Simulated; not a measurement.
# ScPt3, PBE0: a self-consistent calculation at fixed positions

Program: an electronic-structure code (development build), plane waves with its own PAW datasets. The cell matches entry 1538060 of the Crystallography Open Database, at 1.031 times its volume per atom.

## Input

Lengths are in Å, energies in eV and positions fractional. Keys for the starting density, mixing and convergence are left out.

```yaml
crystal:
  lattice:
    - [3.99822, 0.0, 0.0]
    - [0.0, 3.99822, 0.0]
    - [0.0, 0.0, 3.99822]
  atoms:
    - { symbol: Sc, position: [0.0, 0.0, 0.0] }
    - { symbol: Pt, position: [0.0, 0.5, 0.5] }
    - { symbol: Pt, position: [0.5, 0.0, 0.5] }
    - { symbol: Pt, position: [0.5, 0.5, 0.0] }
kpoints:
  mp_grid: { grid: [3, 3, 3], shift: [0, 0, 0] }
magnetization:
  spin_polarized: false
scf:
  occupations: { method: fermi_dirac, width: 0.0558 }
hamiltonian:
  pseudopotentials: { kind: paw }
  xc: pbe0
basis:
  ecutwfc: 420
```

## Result

The hybrid ran on the mesh above. Its free energy and density were then corrected to a 5×5×5 mesh, by adding the change that a PBE run showed between the two meshes.

- Free energy: -39707.9267 eV per cell, -9926.9817 eV per atom (its zero depends on the PAW datasets)
- Valence electrons: 65
- k-points at the start of the run: 4
- Spin: not polarised

Electrons near each atom are the smooth valence density's integral over a sphere (radii in Å: Sc 1.40, Pt 1.40). The spheres may overlap, only waves up to 11 Å⁻¹ are summed, and the values aren't ionic charges.

| Atom | Electrons |
|---|---|
| Sc 1 | 9.69 |
| Pt 2 | 17.08 |
| Pt 3 | 17.08 |
| Pt 4 | 17.08 |

Long-wave Fourier components of the smooth valence density, as its integral over the cell times exp(-iG·r), in electrons:

| h k l | d, Å | Re | Im |
|---|---|---|---|
| 0 0 1 | 3.998 | -5.69 | 0.00 |
| 0 1 0 | 3.998 | -5.69 | 0.00 |
| 1 0 0 | 3.998 | -5.69 | 0.00 |
| 0 1 1 | 2.827 | -4.32 | 0.00 |
| 0 1 -1 | 2.827 | -4.32 | 0.00 |
| 1 0 1 | 2.827 | -4.32 | 0.00 |
| 1 0 -1 | 2.827 | -4.32 | 0.00 |
| 1 1 0 | 2.827 | -4.32 | 0.00 |
| 1 -1 0 | 2.827 | -4.32 | 0.00 |
| 1 1 1 | 2.308 | 28.7 | 0.00 |
| 1 1 -1 | 2.308 | 28.7 | 0.00 |
| 1 -1 1 | 2.308 | 28.7 | 0.00 |
| 1 -1 -1 | 2.308 | 28.7 | 0.00 |
| 0 0 2 | 1.999 | 23.0 | 0.00 |

This state isn't known to be the ground state.
